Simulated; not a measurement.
# ErBa3, a composed functional: a self-consistent calculation at fixed positions

Program: an electronic-structure code (development build), plane waves with its own PAW datasets. The cell is a known structure type with other elements put in, then strained and with its atoms displaced. It was generated, and needn't be a real material.

## Input

Lengths are in Å, energies in eV and positions fractional. Keys for the starting density, mixing and convergence are left out.

```yaml
crystal:
  lattice:
    - [4.986412, 0.006331, 0.035422]
    - [0.006331, 5.037787, -0.033721]
    - [0.035422, -0.033721, 5.046792]
  atoms:
    - { symbol: Er, position: [0.975194, 0.981264, 0.989314] }
    - { symbol: Ba, position: [0.996582, 0.481564, 0.496472] }
    - { symbol: Ba, position: [0.497493, 0.989373, 0.517632] }
    - { symbol: Ba, position: [0.49647, 0.510188, 0.994164] }
kpoints:
  mp_grid: { grid: [2, 2, 2], shift: [0, 0, 0] }
magnetization:
  spin_polarized: false
scf:
  occupations: { method: fermi_dirac }
hamiltonian:
  pseudopotentials: { kind: paw }
  xc:
    exchange: pbe
    correlation: pbe
    exx: { coeff: 0.183, omega: 0.293 }
basis:
  ecutwfc: 420
```

## Result

The hybrid ran on the mesh above. Its free energy and density were then corrected to a 4×4×4 mesh, by adding the change that a PBE run showed between the two meshes.

- Free energy: -29940.0721 eV per cell, -7485.0180 eV per atom (its zero depends on the PAW datasets)
- Valence electrons: 52
- k-points at the start of the run: 8
- Spin: not polarised

Electrons near each atom are the smooth valence density's integral over a sphere (radii in Å: Er 1.40, Ba 1.40). The spheres may overlap, only waves up to 11 Å⁻¹ are summed, and the values aren't ionic charges.

| Atom | Electrons |
|---|---|
| Er 1 | 20.14 |
| Ba 2 | 7.56 |
| Ba 3 | 7.57 |
| Ba 4 | 7.57 |

Long-wave Fourier components of the smooth valence density, as its integral over the cell times exp(-iG·r), in electrons:

| h k l | d, Å | Re | Im |
|---|---|---|---|
| 0 0 1 | 5.046 | 12.0 | 2.07 |
| 0 1 0 | 5.037 | 11.9 | 2.28 |
| 1 0 0 | 4.986 | 11.7 | 2.75 |
| 0 1 -1 | 3.589 | 11.7 | 0.89 |
| 1 0 1 | 3.572 | 11.2 | 2.67 |
| 1 1 0 | 3.548 | 11.0 | 3.17 |
| 0 1 1 | 3.541 | 11.3 | 3.84 |
| 1 -1 0 | 3.539 | 11.6 | 1.61 |
| 1 0 -1 | 3.522 | 11.5 | 2.02 |
| 1 -1 1 | 2.924 | 23.6 | 1.16 |
| 1 1 1 | 2.904 | 22.8 | 5.15 |
| 1 1 -1 | 2.902 | 23.2 | 3.63 |
| 1 -1 -1 | 2.871 | 23.3 | -0.43 |
| 0 0 2 | 2.523 | 19.6 | 1.52 |

This state isn't known to be the ground state.
